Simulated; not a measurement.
# Pa4, PBE: a self-consistent calculation at fixed positions

Program: an electronic-structure code (development build), plane waves with its own PAW datasets. The cell is strained, with displaced atoms. It was generated, and needn't be a real material.

## Input

Lengths are in Å, energies in eV and positions fractional. Keys for the starting density, mixing and convergence are left out.

```yaml
crystal:
  lattice:
    - [0.019541, 3.825086, 3.227744]
    - [5.885318, -1.884691, 1.615642]
    - [1.983154, 1.936304, -1.63083]
  atoms:
    - { symbol: Pa, position: [0.008961, 0.020985, 0.990954] }
    - { symbol: Pa, position: [0.97978, 0.498297, 0.46495] }
    - { symbol: Pa, position: [0.488612, 0.238093, 0.247346] }
    - { symbol: Pa, position: [0.499844, 0.769152, 0.749961] }
kpoints:
  mp_grid: { grid: [4, 3, 6], shift: [0.5, 0.0, 0.0] }
magnetization:
  spin_polarized: false
scf:
  occupations: { method: cold, width: 0.0398 }
  lower_state_search: "off"
hamiltonian:
  pseudopotentials: { kind: paw }
  xc: pbe
basis:
  ecutwfc: 420
```

## Result

- Free energy: -54591.0911 eV per cell, -13647.7728 eV per atom (its zero depends on the PAW datasets)
- Energy extrapolated to zero smearing: -54591.0914 eV per cell
- Valence electrons: 52
- k-points at the start of the run: 36
- Spin: not polarised

Electrons near each atom are the smooth valence density's integral over a sphere (radii in Å: Pa 1.40). The spheres may overlap, only waves up to 11 Å⁻¹ are summed, and the values aren't ionic charges.

| Atom | Electrons |
|---|---|
| Pa 1 | 10.10 |
| Pa 2 | 10.00 |
| Pa 3 | 10.11 |
| Pa 4 | 10.01 |

Long-wave Fourier components of the smooth valence density, as its integral over the cell times exp(-iG·r), in electrons:

| h k l | d, Å | Re | Im |
|---|---|---|---|
| 0 1 0 | 6.134 | 1.90 | -1.50 |
| 1 0 0 | 4.935 | -0.07 | -0.02 |
| 1 -1 0 | 4.045 | -0.89 | -0.37 |
| 1 1 0 | 3.672 | -1.80 | -2.16 |
| 0 1 1 | 3.101 | -0.10 | 0.90 |
| 0 2 0 | 3.067 | 0.03 | -0.73 |
| 0 0 1 | 3.065 | 0.20 | -0.80 |
| 1 0 1 | 2.808 | -0.08 | -1.38 |
| 1 1 1 | 2.765 | 15.5 | 1.04 |
| 1 -2 0 | 2.728 | 15.2 | 1.82 |
| 0 2 1 | 2.543 | -1.31 | -1.41 |
| 1 -1 -1 | 2.506 | 12.5 | 0.05 |
| 1 2 0 | 2.497 | 12.0 | -0.58 |
| 0 1 -1 | 2.484 | 12.1 | -1.39 |

This state isn't known to be the ground state.
